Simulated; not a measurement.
# O16Re4Bi4, PBE: a self-consistent calculation at fixed positions

Program: an electronic-structure code (development build), plane waves with its own PAW datasets. The cell is disordered. It was generated, and needn't be a real material.

## Input

Lengths are in Å, energies in eV and positions fractional. Keys for the starting density, mixing and convergence are left out.

```yaml
crystal:
  lattice:
    - [6.656066, -1.138206, 0.502798]
    - [-0.271776, 6.929965, 0.623819]
    - [0.89596, -1.340138, 7.385125]
  atoms:
    - { symbol: O, position: [0.996247, 0.727461, 0.343688] }
    - { symbol: O, position: [0.509412, 0.607795, 0.463094] }
    - { symbol: O, position: [0.445689, 0.669755, 0.861383] }
    - { symbol: O, position: [0.518697, 0.84364, 0.640284] }
    - { symbol: O, position: [0.242748, 0.717932, 0.460874] }
    - { symbol: O, position: [0.419641, 0.633829, 0.242179] }
    - { symbol: O, position: [0.481139, 0.945607, 0.933035] }
    - { symbol: O, position: [0.74063, 0.041597, 0.006847] }
    - { symbol: Re, position: [0.082052, 0.964448, 0.83554] }
    - { symbol: Re, position: [0.79402, 0.357861, 0.322934] }
    - { symbol: Re, position: [0.468561, 0.251253, 0.662246] }
    - { symbol: Re, position: [0.082674, 0.351795, 0.57765] }
    - { symbol: Bi, position: [0.45371, 0.999492, 0.282493] }
    - { symbol: Bi, position: [0.605345, 0.416136, 0.009418] }
    - { symbol: Bi, position: [0.784003, 0.64627, 0.661908] }
    - { symbol: Bi, position: [0.082512, 0.592567, 0.021906] }
    - { symbol: O, position: [0.610687, 0.774073, 0.038424] }
    - { symbol: O, position: [0.917839, 0.992712, 0.571249] }
    - { symbol: O, position: [0.310124, 0.131037, 0.050203] }
    - { symbol: O, position: [0.227182, 0.365195, 0.176123] }
    - { symbol: O, position: [0.256382, 0.672703, 0.704471] }
    - { symbol: O, position: [0.409201, 0.352732, 0.337338] }
    - { symbol: O, position: [0.713495, 0.080648, 0.764855] }
    - { symbol: O, position: [0.92181, 0.267178, 0.899665] }
kpoints:
  mp_grid: { grid: [3, 3, 3], shift: [0.5, 0.5, 0.0] }
magnetization:
  spin_polarized: false
scf:
  occupations: { method: fermi_dirac, width: 0.0239 }
  lower_state_search: "off"
hamiltonian:
  pseudopotentials: { kind: paw }
  xc: pbe
basis:
  ecutwfc: 420
```

## Result

- Free energy: -102065.6243 eV per cell, -4252.7343 eV per atom (its zero depends on the PAW datasets)
- Energy extrapolated to zero smearing: -102065.5960 eV per cell
- Valence electrons: 216
- k-points at the start of the run: 14
- Spin: not polarised

Electrons near each atom are the smooth valence density's integral over a sphere (radii in Å: O 0.95, Re 1.40, Bi 1.40). The spheres may overlap, only waves up to 11 Å⁻¹ are summed, and the values aren't ionic charges.

| Atom | Electrons |
|---|---|
| O 1 | 5.34 |
| O 2 | 5.27 |
| O 3 | 5.41 |
| O 4 | 5.28 |
| O 5 | 5.29 |
| O 6 | 5.36 |
| O 7 | 5.32 |
| O 8 | 5.36 |
| Re 9 | 12.93 |
| Re 10 | 13.10 |
| Re 11 | 13.04 |
| Re 12 | 12.91 |
| Bi 13 | 12.55 |
| Bi 14 | 12.69 |
| Bi 15 | 12.66 |
| Bi 16 | 12.63 |
| O 17 | 5.39 |
| O 18 | 5.32 |
| O 19 | 5.38 |
| O 20 | 5.35 |
| O 21 | 5.35 |
| O 22 | 5.40 |
| O 23 | 5.29 |
| O 24 | 5.43 |

Long-wave Fourier components of the smooth valence density, as its integral over the cell times exp(-iG·r), in electrons:

| h k l | d, Å | Re | Im |
|---|---|---|---|
| 0 0 1 | 7.366 | 4.44 | 14.3 |
| 0 1 0 | 6.815 | -14.2 | -1.52 |
| 1 0 0 | 6.495 | -18.3 | -1.62 |
| 1 0 1 | 5.459 | -10.4 | 14.2 |
| 1 -1 0 | 5.203 | -13.6 | -0.58 |
| 0 1 -1 | 5.138 | 15.6 | -13.5 |
| 0 1 1 | 4.877 | 2.41 | 14.7 |
| 1 -1 1 | 4.730 | -8.70 | 13.5 |
| 1 0 -1 | 4.440 | 1.88 | -9.54 |
| 1 1 0 | 4.322 | 0.21 | -0.80 |
| 1 1 1 | 3.908 | 2.95 | 5.93 |
| 1 -1 -1 | 3.892 | 0.48 | -14.9 |
| 0 0 2 | 3.683 | 2.98 | -2.80 |
| 1 1 -1 | 3.570 | 3.81 | -5.07 |

This state isn't known to be the ground state.
